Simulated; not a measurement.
# H4P2O8Cs2, r2SCAN: a self-consistent calculation at fixed positions

Program: an electronic-structure code (development build), plane waves with its own PAW datasets. The cell is a slab in vacuum. It was generated, and needn't be a real material.

## Input

Lengths are in Å, energies in eV and positions fractional. Keys for the starting density, mixing and convergence are left out.

```yaml
crystal:
  lattice:
    - [7.677308, 0.0, 0.0]
    - [-0.316192, 6.468137, 0.0]
    - [0.0, 0.0, 20.69988939]
  atoms:
    - { symbol: H, position: [0.241673, 0.750741, 0.49613883] }
    - { symbol: H, position: [0.612952, 0.258846, 0.41063021] }
    - { symbol: P, position: [0.047427, 0.774764, 0.57389569] }
    - { symbol: P, position: [0.580902, 0.271578, 0.55890811] }
    - { symbol: H, position: [0.818367, 0.50887, 0.5674922] }
    - { symbol: H, position: [0.810984, 0.009784, 0.56707087] }
    - { symbol: O, position: [0.274346, 0.765672, 0.42150859] }
    - { symbol: O, position: [0.564098, 0.26434, 0.49095244] }
    - { symbol: O, position: [0.239414, 0.75418, 0.54569808] }
    - { symbol: O, position: [0.383875, 0.262257, 0.58588146] }
    - { symbol: Cs, position: [0.19328, 0.25233, 0.46011395] }
    - { symbol: Cs, position: [0.671476, 0.751391, 0.44704066] }
    - { symbol: O, position: [0.980811, 0.942893, 0.54855282] }
    - { symbol: O, position: [0.665697, 0.439001, 0.58936979] }
    - { symbol: O, position: [0.96629, 0.550632, 0.54572034] }
    - { symbol: O, position: [0.658974, 0.058259, 0.5780987] }
kpoints:
  mp_grid: { grid: [3, 3, 1], shift: [0.5, 0.5, 0.0] }
magnetization:
  spin_polarized: false
scf:
  occupations: { method: fermi_dirac }
  lower_state_search: "off"
hamiltonian:
  pseudopotentials: { kind: paw }
  xc: r2scan
efield:
  axis: 3
  dipole_correction: true
basis:
  ecutwfc: 500
```

## Result

- Free energy: -17495.9238 eV per cell, -1093.4952 eV per atom (its zero depends on the PAW datasets)
- Energy extrapolated to zero smearing: -17495.7498 eV per cell
- Valence electrons: 80
- k-points at the start of the run: 5
- Spin: not polarised

Electrons near each atom are the smooth valence density's integral over a sphere (radii in Å: H 0.66, P 1.39, O 0.95, Cs 1.40). The spheres may overlap, only waves up to 11 Å⁻¹ are summed, and the values aren't ionic charges.

| Atom | Electrons |
|---|---|
| H 1 | 0.92 |
| H 2 | 0.43 |
| P 3 | 8.59 |
| P 4 | 10.80 |
| H 5 | 0.69 |
| H 6 | 0.62 |
| O 7 | 5.36 |
| O 8 | 5.97 |
| O 9 | 5.95 |
| O 10 | 5.68 |
| Cs 11 | 6.68 |
| Cs 12 | 6.67 |
| O 13 | 6.12 |
| O 14 | 6.10 |
| O 15 | 5.79 |
| O 16 | 5.88 |

Long-wave Fourier components of the smooth valence density, as its integral over the cell times exp(-iG·r), in electrons:

| h k l | d, Å | Re | Im |
|---|---|---|---|
| 0 0 1 | 20.700 | -73.0 | 10.4 |
| 0 0 2 | 10.350 | 54.3 | -18.0 |
| 1 0 0 | 7.668 | -5.69 | 0.00 |
| 1 0 1 | 7.191 | -0.20 | 0.59 |
| 1 0 -1 | 7.191 | 9.29 | -0.01 |
| 0 0 3 | 6.900 | -29.4 | 21.0 |
| 0 1 0 | 6.468 | -0.33 | -0.45 |
| 0 1 1 | 6.174 | 4.82 | -0.29 |
| 0 1 -1 | 6.174 | -4.44 | 0.89 |
| 1 0 2 | 6.161 | 6.40 | -2.19 |
| 1 0 -2 | 6.161 | -9.61 | 0.20 |
| 0 1 2 | 5.485 | -7.21 | 0.84 |
| 0 1 -2 | 5.485 | 7.48 | -0.78 |
| 0 0 4 | 5.175 | 4.94 | -19.1 |

This state isn't known to be the ground state.
